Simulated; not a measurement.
# O6CaBa2W, a composed functional: a self-consistent calculation at fixed positions

Program: an electronic-structure code (development build), plane waves with its own PAW datasets. The cell matches entry 1529016 of the Crystallography Open Database, at 1.032 times its volume per atom.

## Input

Lengths are in Å, energies in eV and positions fractional. Keys for the starting density, mixing and convergence are left out.

```yaml
crystal:
  lattice:
    - [0.0, 5.992533, 0.0]
    - [5.992533, 0.0, 0.0]
    - [2.996266, 2.996266, -4.242774]
  atoms:
    - { symbol: O, position: [0.275, 0.211, 0.0] }
    - { symbol: O, position: [0.211, 0.725, 0.0] }
    - { symbol: O, position: [0.725, 0.789, 0.0] }
    - { symbol: O, position: [0.789, 0.275, 0.0] }
    - { symbol: Ca, position: [0.5, 0.5, 0.0] }
    - { symbol: Ba, position: [0.75, 0.25, 0.5] }
    - { symbol: Ba, position: [0.25, 0.75, 0.5] }
    - { symbol: W, position: [0.0, 0.0, 0.0] }
    - { symbol: O, position: [0.223, 0.223, 0.554] }
    - { symbol: O, position: [0.777, 0.777, 0.446] }
kpoints:
  mp_grid: { grid: [2, 2, 3], shift: [0, 0, 0] }
magnetization:
  spin_polarized: false
scf:
  occupations: { method: fermi_dirac }
hamiltonian:
  pseudopotentials: { kind: paw }
  xc:
    exchange: pbe
    correlation: pbe
    exx: { coeff: 0.498, omega: 0.111 }
basis:
  ecutwfc: 420
```

## Result

The hybrid ran on the mesh above. Its free energy and density were then corrected to a 4×4×4 mesh, by adding the change that a PBE run showed between the two meshes.

- Free energy: -27538.0414 eV per cell, -2753.8041 eV per atom (its zero depends on the PAW datasets)
- Valence electrons: 80
- k-points at the start of the run: 8
- Spin: not polarised

Electrons near each atom are the smooth valence density's integral over a sphere (radii in Å: O 0.95, Ca 1.40, Ba 1.40, W 1.40). The spheres may overlap, only waves up to 11 Å⁻¹ are summed, and the values aren't ionic charges.

| Atom | Electrons |
|---|---|
| O 1 | 5.73 |
| O 2 | 5.73 |
| O 3 | 5.73 |
| O 4 | 5.73 |
| Ca 5 | 8.83 |
| Ba 6 | 7.32 |
| Ba 7 | 7.32 |
| W 8 | 12.67 |
| O 9 | 5.79 |
| O 10 | 5.79 |

Long-wave Fourier components of the smooth valence density, as the integral over the cell of the density times exp(-iG·r), in electrons:

| h k l | d, Å | Re | Im |
|---|---|---|---|
| 0 1 1 | 4.895 | 5.40 | 0.00 |
| 1 0 1 | 4.895 | 5.40 | 0.00 |
| 0 1 0 | 4.895 | 5.40 | 0.00 |
| 1 0 0 | 4.895 | 5.40 | 0.00 |
| 0 0 1 | 4.243 | 17.0 | 0.00 |
| 1 1 1 | 4.237 | 15.3 | 0.00 |
| 1 -1 0 | 4.237 | 15.3 | 0.00 |
| 1 1 2 | 2.998 | 10.1 | 0.00 |
| 1 1 0 | 2.998 | 10.1 | 0.00 |
| 1 -1 1 | 2.998 | 10.1 | 0.00 |
| 1 -1 -1 | 2.998 | 10.1 | 0.00 |
| 0 2 1 | 2.996 | 11.7 | 0.00 |
| 2 0 1 | 2.996 | 11.7 | 0.00 |
| 0 1 2 | 2.558 | -2.53 | 0.00 |

This state isn't known to be the ground state.
